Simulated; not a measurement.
# Gd6Se8, a composed functional: a self-consistent calculation at fixed positions

Program: an electronic-structure code (development build), plane waves with its own PAW datasets. The cell is a known structure type with other elements put in, then strained and with its atoms displaced. It was generated, and needn't be a real material.

## Input

Lengths are in Å, energies in eV and positions fractional. Keys for the starting density, mixing and convergence are left out.

```yaml
crystal:
  lattice:
    - [-4.495251, 4.648396, 4.512951]
    - [4.469997, -4.522749, 4.36205]
    - [4.397621, 4.425119, -4.387304]
  atoms:
    - { symbol: Gd, position: [0.244468, 0.625095, 0.37498] }
    - { symbol: Gd, position: [0.372465, 0.243468, 0.61837] }
    - { symbol: Gd, position: [0.749213, 0.878223, 0.12716] }
    - { symbol: Gd, position: [0.128165, 0.751587, 0.87656] }
    - { symbol: Gd, position: [0.624923, 0.375148, 0.242093] }
    - { symbol: Gd, position: [0.874274, 0.121911, 0.754341] }
    - { symbol: Se, position: [0.166454, 0.157648, 0.169371] }
    - { symbol: Se, position: [0.834556, 0.493968, 0.997701] }
    - { symbol: Se, position: [0.499883, 0.998216, 0.339997] }
    - { symbol: Se, position: [0.008111, 0.834955, 0.497288] }
    - { symbol: Se, position: [0.332258, 0.499564, 0.997792] }
    - { symbol: Se, position: [0.667957, 0.668233, 0.662031] }
    - { symbol: Se, position: [0.007518, 0.341946, 0.507736] }
    - { symbol: Se, position: [0.505165, 0.011284, 0.839059] }
kpoints:
  mp_grid: { grid: [3, 3, 3], shift: [0.0, 0.5, 0.0] }
magnetization:
  spin_polarized: false
scf:
  occupations: { method: gaussian, width: 0.0185 }
  lower_state_search: "off"
hamiltonian:
  pseudopotentials: { kind: paw }
  xc:
    exchange: { pbe: { weight: 1.0, kappa: 0.987, mu: 0.1132 } }
    correlation: pbe
basis:
  ecutwfc: 420
```

## Result

- Free energy: -98505.1779 eV per cell, -7036.0841 eV per atom (its zero depends on the PAW datasets)
- Energy extrapolated to zero smearing: -98505.1198 eV per cell
- Valence electrons: 236
- k-points at the start of the run: 14
- Spin: not polarised

Electrons near each atom are the smooth valence density's integral over a sphere (radii in Å: Gd 1.40, Se 1.40). The spheres may overlap, only waves up to 11 Å⁻¹ are summed, and the values aren't ionic charges.

| Atom | Electrons |
|---|---|
| Gd 1 | 15.75 |
| Gd 2 | 15.76 |
| Gd 3 | 15.75 |
| Gd 4 | 15.76 |
| Gd 5 | 15.75 |
| Gd 6 | 15.75 |
| Se 7 | 15.01 |
| Se 8 | 15.01 |
| Se 9 | 15.01 |
| Se 10 | 15.01 |
| Se 11 | 15.00 |
| Se 12 | 15.00 |
| Se 13 | 15.01 |
| Se 14 | 15.03 |

Long-wave Fourier components of the smooth valence density, as its integral over the cell times exp(-iG·r), in electrons:

| h k l | d, Å | Re | Im |
|---|---|---|---|
| 1 0 0 | 6.433 | 0.64 | -1.36 |
| 1 -1 0 | 6.410 | -2.04 | -1.45 |
| 1 0 -1 | 6.288 | 0.18 | 1.95 |
| 0 0 1 | 6.272 | 0.05 | -0.12 |
| 0 1 -1 | 6.255 | -1.36 | -1.19 |
| 0 1 0 | 6.255 | 1.47 | -0.60 |
| 1 -1 1 | 4.535 | -1.84 | -0.30 |
| 1 1 -1 | 4.436 | 4.13 | 1.19 |
| 1 -1 -1 | 4.433 | 0.36 | 1.13 |
| 2 -1 0 | 3.741 | 10.0 | 13.5 |
| 2 0 -1 | 3.688 | -11.6 | -10.7 |
| 2 -1 -1 | 3.683 | 13.9 | 11.6 |
| 1 0 1 | 3.679 | -12.9 | 15.5 |
| 1 -2 1 | 3.664 | 15.1 | -14.2 |

This state isn't known to be the ground state.
